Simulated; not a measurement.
# CsF6Bi, a composed functional: a self-consistent calculation at fixed positions

Program: an electronic-structure code (development build), plane waves with its own PAW datasets. The cell is strained, with displaced atoms. It was generated, and needn't be a real material.

## Input

Lengths are in Å, energies in eV and positions fractional. Keys for the starting density, mixing and convergence are left out.

```yaml
crystal:
  lattice:
    - [3.988661, 2.303704, 2.687396]
    - [-3.986033, 2.194699, 2.774095]
    - [-0.093087, -4.547655, 2.771618]
  atoms:
    - { symbol: Cs, position: [0.538811, 0.513773, 0.48207] }
    - { symbol: F, position: [0.718476, 0.786389, 0.112006] }
    - { symbol: F, position: [0.13485, 0.752523, 0.800743] }
    - { symbol: F, position: [0.786944, 0.075887, 0.708659] }
    - { symbol: F, position: [0.29026, 0.191233, 0.876449] }
    - { symbol: F, position: [0.91912, 0.268814, 0.247543] }
    - { symbol: F, position: [0.199603, 0.897202, 0.300023] }
    - { symbol: Bi, position: [0.96142, 0.970384, 0.99691] }
kpoints:
  mp_grid: { grid: [4, 4, 4], shift: [0.5, 0.0, 0.0] }
magnetization:
  spin_polarized: false
scf:
  occupations: { method: methfessel_paxton, width: 0.0141 }
  lower_state_search: "off"
hamiltonian:
  pseudopotentials: { kind: paw }
  xc: { exchange: r2scan, correlation: pbe }
basis:
  ecutwfc: 500
```

## Result

- Free energy: -22953.0224 eV per cell, -2869.1278 eV per atom (its zero depends on the PAW datasets)
- Energy extrapolated to zero smearing: -22953.0224 eV per cell
- Valence electrons: 66
- k-points at the start of the run: 32
- Spin: not polarised

Electrons near each atom are the smooth valence density's integral over a sphere (radii in Å: Cs 1.40, F 0.96, Bi 1.40). The spheres may overlap, only waves up to 11 Å⁻¹ are summed, and the values aren't ionic charges.

| Atom | Electrons |
|---|---|
| Cs 1 | 6.70 |
| F 2 | 6.95 |
| F 3 | 6.79 |
| F 4 | 6.82 |
| F 5 | 6.70 |
| F 6 | 6.73 |
| F 7 | 6.74 |
| Bi 8 | 14.01 |

Long-wave Fourier components of the smooth valence density, as the integral over the cell of the density times exp(-iG·r), in electrons:

| h k l | d, Å | Re | Im |
|---|---|---|---|
| 0 1 0 | 5.273 | 19.4 | 3.73 |
| 0 0 1 | 5.270 | 13.5 | -0.33 |
| 1 0 0 | 5.250 | 15.9 | 2.41 |
| 1 -1 0 | 3.986 | 13.2 | -0.32 |
| 1 0 -1 | 3.985 | 8.01 | 1.94 |
| 0 1 -1 | 3.893 | 11.4 | 0.42 |
| 0 1 1 | 3.582 | 14.8 | 5.70 |
| 1 1 0 | 3.502 | 15.4 | 1.32 |
| 1 0 1 | 3.501 | 14.8 | -1.27 |
| 1 -1 -1 | 3.234 | 10.1 | 0.06 |
| 1 1 -1 | 3.128 | 10.5 | 4.53 |
| 1 -1 1 | 3.127 | 13.1 | -0.96 |
| 1 1 1 | 2.744 | -18.8 | 4.89 |
| 0 2 0 | 2.636 | -5.56 | 3.01 |

This state isn't known to be the ground state.
